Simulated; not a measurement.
# LaPb, r2SCAN: a self-consistent calculation at fixed positions

Program: an electronic-structure code (development build), plane waves with its own PAW datasets. The cell is a known structure type with other elements put in, then strained and with its atoms displaced. It was generated, and needn't be a real material.

## Input

Lengths are in Å, energies in eV and positions fractional. Keys for the starting density, mixing and convergence are left out.

```yaml
crystal:
  lattice:
    - [0.047, 3.184924, 3.187985]
    - [3.267865, 0.040607, 3.194377]
    - [3.271026, 3.194477, 0.037447]
  atoms:
    - { symbol: La, position: [0.019501, 0.976564, 0.007413] }
    - { symbol: Pb, position: [0.480608, 0.518499, 0.50636] }
kpoints:
  mp_grid: { grid: [5, 5, 5], shift: [0.5, 0.0, 0.5] }
magnetization:
  spin_polarized: false
scf:
  occupations: { method: gaussian, width: 0.0488 }
  lower_state_search: "off"
hamiltonian:
  pseudopotentials: { kind: paw }
  xc: r2scan
basis:
  ecutwfc: 500
```

## Result

- Free energy: -18186.5757 eV per cell, -9093.2879 eV per atom (its zero depends on the PAW datasets)
- Energy extrapolated to zero smearing: -18186.5748 eV per cell
- Valence electrons: 25
- k-points at the start of the run: 63
- Spin: not polarised

Electrons near each atom are the smooth valence density's integral over a sphere (radii in Å: La 1.40, Pb 1.40). The spheres may overlap, only waves up to 11 Å⁻¹ are summed, and the values aren't ionic charges.

| Atom | Electrons |
|---|---|
| La 1 | 8.23 |
| Pb 2 | 12.28 |

Long-wave Fourier components of the smooth valence density, as its integral over the cell times exp(-iG·r), in electrons:

| h k l | d, Å | Re | Im |
|---|---|---|---|
| 1 1 1 | 3.738 | -3.75 | 0.19 |
| 0 0 1 | 3.680 | -3.74 | 0.11 |
| 0 1 0 | 3.675 | -3.74 | 1.85 |
| 1 0 0 | 3.666 | -3.71 | -1.77 |
| 0 1 1 | 3.245 | 12.5 | -0.84 |
| 1 1 0 | 3.172 | 12.2 | 0.15 |
| 1 0 1 | 3.169 | 12.1 | -0.04 |
| 1 1 2 | 2.285 | 7.43 | -0.54 |
| 1 2 1 | 2.284 | 7.37 | -0.50 |
| 1 0 -1 | 2.253 | 7.20 | 0.66 |
| 2 1 1 | 2.253 | 7.19 | 0.13 |
| 1 -1 0 | 2.250 | 7.01 | 0.63 |
| 0 1 -1 | 2.231 | 7.05 | 0.02 |
| 1 2 2 | 1.966 | -2.64 | 0.88 |

This state isn't known to be the ground state.
